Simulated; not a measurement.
# Rb3BO3, r2SCAN: a self-consistent calculation at fixed positions

Program: an electronic-structure code (development build), plane waves with its own PAW datasets. The cell is a known structure type with other elements put in, then strained and with its atoms displaced. It was generated, and needn't be a real material.

## Input

Lengths are in Å, energies in eV and positions fractional. Keys for the starting density, mixing and convergence are left out.

```yaml
crystal:
  lattice:
    - [5.979813, 3.480998, 1.377187]
    - [-5.895201, 3.369197, 1.289305]
    - [-0.054517, -6.889559, 1.432797]
  atoms:
    - { symbol: Rb, position: [0.445321, 0.440582, 0.941289] }
    - { symbol: Rb, position: [0.022562, 0.497725, 0.47589] }
    - { symbol: Rb, position: [0.489847, 0.008913, 0.491445] }
    - { symbol: B, position: [0.004541, 0.972947, 0.000819] }
    - { symbol: O, position: [0.866274, 0.13345, 0.990313] }
    - { symbol: O, position: [0.052846, 0.923629, 0.1831] }
    - { symbol: O, position: [0.144371, 0.997158, 0.883953] }
kpoints:
  mp_grid: { grid: [5, 5, 5], shift: [0.0, 0.5, 0.0] }
magnetization:
  spin_polarized: false
scf:
  occupations: { method: fermi_dirac }
  lower_state_search: "off"
hamiltonian:
  pseudopotentials: { kind: paw }
  xc: r2scan
basis:
  ecutwfc: 500
```

## Result

- Free energy: -11699.0291 eV per cell, -1671.2899 eV per atom (its zero depends on the PAW datasets)
- Energy extrapolated to zero smearing: -11699.0289 eV per cell
- Valence electrons: 48
- k-points at the start of the run: 63
- Spin: not polarised

Electrons near each atom are the smooth valence density's integral over a sphere (radii in Å: Rb 1.40, B 1.15, O 0.95). The spheres may overlap, only waves up to 11 Å⁻¹ are summed, and the values aren't ionic charges.

| Atom | Electrons |
|---|---|
| Rb 1 | 7.49 |
| Rb 2 | 7.52 |
| Rb 3 | 7.53 |
| B 4 | 3.64 |
| O 5 | 5.60 |
| O 6 | 5.81 |
| O 7 | 5.69 |

Long-wave Fourier components of the smooth valence density, as its integral over the cell times exp(-iG·r), in electrons:

| h k l | d, Å | Re | Im |
|---|---|---|---|
| 1 0 -1 | 5.999 | 3.40 | 4.85 |
| 1 -1 0 | 5.936 | 2.22 | -3.46 |
| 0 1 -1 | 5.901 | 3.06 | -2.57 |
| 0 0 1 | 3.834 | 7.16 | -0.10 |
| 1 0 0 | 3.816 | 8.11 | -4.88 |
| 0 1 0 | 3.774 | 9.87 | -3.43 |
| 2 -1 -1 | 3.458 | -7.43 | -2.25 |
| 1 1 -2 | 3.437 | -5.85 | 1.57 |
| 1 -2 1 | 3.402 | -7.22 | -0.74 |
| 1 -1 1 | 3.231 | 16.6 | 1.37 |
| 1 -1 -1 | 3.211 | 18.1 | -1.41 |
| 1 1 -1 | 3.178 | 20.0 | -0.21 |
| 2 0 -2 | 2.999 | 8.06 | 7.29 |
| 2 -2 0 | 2.968 | 7.05 | -10.9 |

This state isn't known to be the ground state.
